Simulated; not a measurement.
# Hg3Tb, a composed functional: a self-consistent calculation at fixed positions

Program: an electronic-structure code (development build), plane waves with its own PAW datasets. The cell is a known structure type with other elements put in, at an estimated volume. It was generated, and needn't be a real material.

## Input

Lengths are in Å, energies in eV and positions fractional. Keys for the starting density, mixing and convergence are left out.

```yaml
crystal:
  lattice:
    - [4.635243, 0.0, 0.0]
    - [0.0, 4.635243, 0.0]
    - [0.0, 0.0, 4.635243]
  atoms:
    - { symbol: Hg, position: [0.0, 0.5, 0.5] }
    - { symbol: Hg, position: [0.5, 0.0, 0.5] }
    - { symbol: Hg, position: [0.5, 0.5, 0.0] }
    - { symbol: Tb, position: [0.0, 0.0, 0.0] }
kpoints:
  mp_grid: { grid: [4, 4, 4], shift: [0.0, 0.0, 0.0] }
magnetization:
  spin_polarized: false
scf:
  occupations: { method: gaussian, width: 0.0242 }
  lower_state_search: "off"
hamiltonian:
  pseudopotentials: { kind: paw }
  xc:
    exchange: { pbe: { weight: 1.0, kappa: 1.293, mu: 0.1205 } }
    correlation: pbesol
basis:
  ecutwfc: 420
```

## Result

- Free energy: -50831.5856 eV per cell, -12707.8964 eV per atom (its zero depends on the PAW datasets)
- Energy extrapolated to zero smearing: -50831.5633 eV per cell
- Valence electrons: 79
- k-points at the start of the run: 10
- Spin: not polarised

Electrons near each atom are the smooth valence density's integral over a sphere (radii in Å: Hg 1.40, Tb 1.40). The spheres may overlap, only waves up to 11 Å⁻¹ are summed, and the values aren't ionic charges.

| Atom | Electrons |
|---|---|
| Hg 1 | 18.57 |
| Hg 2 | 18.57 |
| Hg 3 | 18.57 |
| Tb 4 | 16.80 |

Long-wave Fourier components of the smooth valence density, as the integral over the cell of the density times exp(-iG·r), in electrons:

| h k l | d, Å | Re | Im |
|---|---|---|---|
| 0 0 1 | 4.635 | -1.26 | 0.00 |
| 0 1 0 | 4.635 | -1.26 | 0.00 |
| 1 0 0 | 4.635 | -1.26 | 0.00 |
| 0 1 1 | 3.278 | -1.02 | 0.00 |
| 0 1 -1 | 3.278 | -1.02 | 0.00 |
| 1 0 1 | 3.278 | -1.02 | 0.00 |
| 1 0 -1 | 3.278 | -1.02 | 0.00 |
| 1 1 0 | 3.278 | -1.02 | 0.00 |
| 1 -1 0 | 3.278 | -1.02 | 0.00 |
| 1 1 1 | 2.676 | 44.3 | 0.00 |
| 1 1 -1 | 2.676 | 44.3 | 0.00 |
| 1 -1 1 | 2.676 | 44.3 | 0.00 |
| 1 -1 -1 | 2.676 | 44.3 | 0.00 |
| 0 0 2 | 2.318 | 38.0 | 0.00 |

This state isn't known to be the ground state. Spin polarisation was switched off, and a magnetic state may lie much lower.
